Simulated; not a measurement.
# HoC2Ag, a composed functional: a self-consistent calculation at fixed positions

Program: an electronic-structure code (development build), plane waves with its own PAW datasets. The cell is a known structure type with other elements put in, then strained and with its atoms displaced. It was generated, and needn't be a real material.

## Input

Lengths are in Å, energies in eV and positions fractional. Keys for the starting density, mixing and convergence are left out.

```yaml
crystal:
  lattice:
    - [1.683611, 2.868375, 0.014786]
    - [-1.692916, 2.873747, -0.028739]
    - [0.085199, -1.929236, 6.360872]
  atoms:
    - { symbol: Ho, position: [0.491961, 0.488898, 0.497722] }
    - { symbol: C, position: [0.242655, 0.230414, 0.69334] }
    - { symbol: C, position: [0.795221, 0.749576, 0.305563] }
    - { symbol: Ag, position: [0.988189, 0.016665, 0.001209] }
kpoints:
  mp_grid: { grid: [6, 6, 3], shift: [0.5, 0.5, 0.0] }
magnetization:
  spin_polarized: false
scf:
  occupations: { method: fermi_dirac, width: 0.0106 }
  lower_state_search: "off"
hamiltonian:
  pseudopotentials: { kind: paw }
  xc: { exchange: { rpbe: 0.3, rpw86: 0.7 }, correlation: lyp }
basis:
  ecutwfc: 420
```

## Result

- Free energy: -19482.3569 eV per cell, -4870.5892 eV per atom (its zero depends on the PAW datasets)
- Energy extrapolated to zero smearing: -19482.3530 eV per cell
- Valence electrons: 48
- k-points at the start of the run: 54
- Spin: not polarised

Electrons near each atom are the smooth valence density's integral over a sphere (radii in Å: Ho 1.40, C 1.06, Ag 1.40). The spheres may overlap, only waves up to 11 Å⁻¹ are summed, and the values aren't ionic charges.

| Atom | Electrons |
|---|---|
| Ho 1 | 19.48 |
| C 2 | 3.53 |
| C 3 | 3.55 |
| Ag 4 | 17.81 |

Long-wave Fourier components of the smooth valence density, as its integral over the cell times exp(-iG·r), in electrons:

| h k l | d, Å | Re | Im |
|---|---|---|---|
| 0 0 1 | 6.355 | -4.01 | -0.41 |
| 0 0 2 | 3.177 | 23.4 | 0.18 |
| 1 0 0 | 2.881 | -0.19 | 0.15 |
| 0 1 0 | 2.870 | -0.66 | -2.17 |
| 1 1 -1 | 2.841 | -0.26 | -1.71 |
| 0 1 -1 | 2.806 | 20.7 | -0.70 |
| 1 0 -1 | 2.764 | 20.4 | 1.96 |
| 1 1 0 | 2.745 | 20.3 | 1.42 |
| 1 0 1 | 2.503 | 25.8 | 1.10 |
| 1 1 -2 | 2.465 | 25.4 | 0.69 |
| 0 1 1 | 2.459 | 25.4 | -0.01 |
| 0 1 -2 | 2.343 | 1.12 | -1.25 |
| 1 0 -2 | 2.289 | 0.76 | 0.43 |
| 1 1 1 | 2.288 | 0.98 | -1.92 |

This state isn't known to be the ground state.
